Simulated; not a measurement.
# Ce2As2, a composed functional: a self-consistent calculation at fixed positions

Program: an electronic-structure code (development build), plane waves with its own PAW datasets. The cell is disordered. It was generated, and needn't be a real material.

## Input

Lengths are in Å, energies in eV and positions fractional. Keys for the starting density, mixing and convergence are left out.

```yaml
crystal:
  lattice:
    - [5.29309, -0.522659, 0.50148]
    - [-0.518953, 4.931026, -0.608667]
    - [0.075841, -0.398583, 4.712885]
  atoms:
    - { symbol: Ce, position: [0.792706, 0.953827, 0.815373] }
    - { symbol: Ce, position: [0.215361, 0.745622, 0.224065] }
    - { symbol: As, position: [0.655324, 0.456321, 0.237551] }
    - { symbol: As, position: [0.445958, 0.339775, 0.7194] }
kpoints:
  mp_grid: { grid: [4, 4, 4], shift: [0.0, 0.5, 0.0] }
magnetization:
  spin_polarized: false
scf:
  occupations: { method: fermi_dirac }
  lower_state_search: "off"
hamiltonian:
  pseudopotentials: { kind: paw }
  xc: { exchange: rpbe, correlation: pbe }
basis:
  ecutwfc: 420
```

## Result

- Free energy: -22896.5961 eV per cell, -5724.1490 eV per atom (its zero depends on the PAW datasets)
- Energy extrapolated to zero smearing: -22896.3086 eV per cell
- Valence electrons: 54
- k-points at the start of the run: 32
- Spin: not polarised

Electrons near each atom are the smooth valence density's integral over a sphere (radii in Å: Ce 1.40, As 1.40). The spheres may overlap, only waves up to 11 Å⁻¹ are summed, and the values aren't ionic charges.

| Atom | Electrons |
|---|---|
| Ce 1 | 9.34 |
| Ce 2 | 9.35 |
| As 3 | 14.10 |
| As 4 | 14.01 |

Long-wave Fourier components of the smooth valence density, as its integral over the cell times exp(-iG·r), in electrons:

| h k l | d, Å | Re | Im |
|---|---|---|---|
| 1 0 0 | 5.207 | -15.4 | 6.33 |
| 0 1 0 | 4.797 | -11.6 | -3.88 |
| 0 0 1 | 4.615 | 2.93 | -0.71 |
| 1 -1 0 | 3.923 | 9.83 | -13.9 |
| 0 1 -1 | 3.688 | -8.21 | -7.21 |
| 1 0 1 | 3.595 | 4.29 | -1.17 |
| 1 -1 1 | 3.360 | -9.99 | 15.0 |
| 1 0 -1 | 3.328 | -0.43 | 6.41 |
| 1 1 0 | 3.232 | 15.2 | 9.85 |
| 0 1 1 | 3.053 | 11.1 | 11.4 |
| 1 1 -1 | 2.750 | 18.6 | 8.48 |
| 1 -1 -1 | 2.719 | 5.83 | -8.13 |
| 2 0 0 | 2.603 | -2.50 | -2.34 |
| 1 1 1 | 2.556 | -15.9 | -8.78 |

This state isn't known to be the ground state.
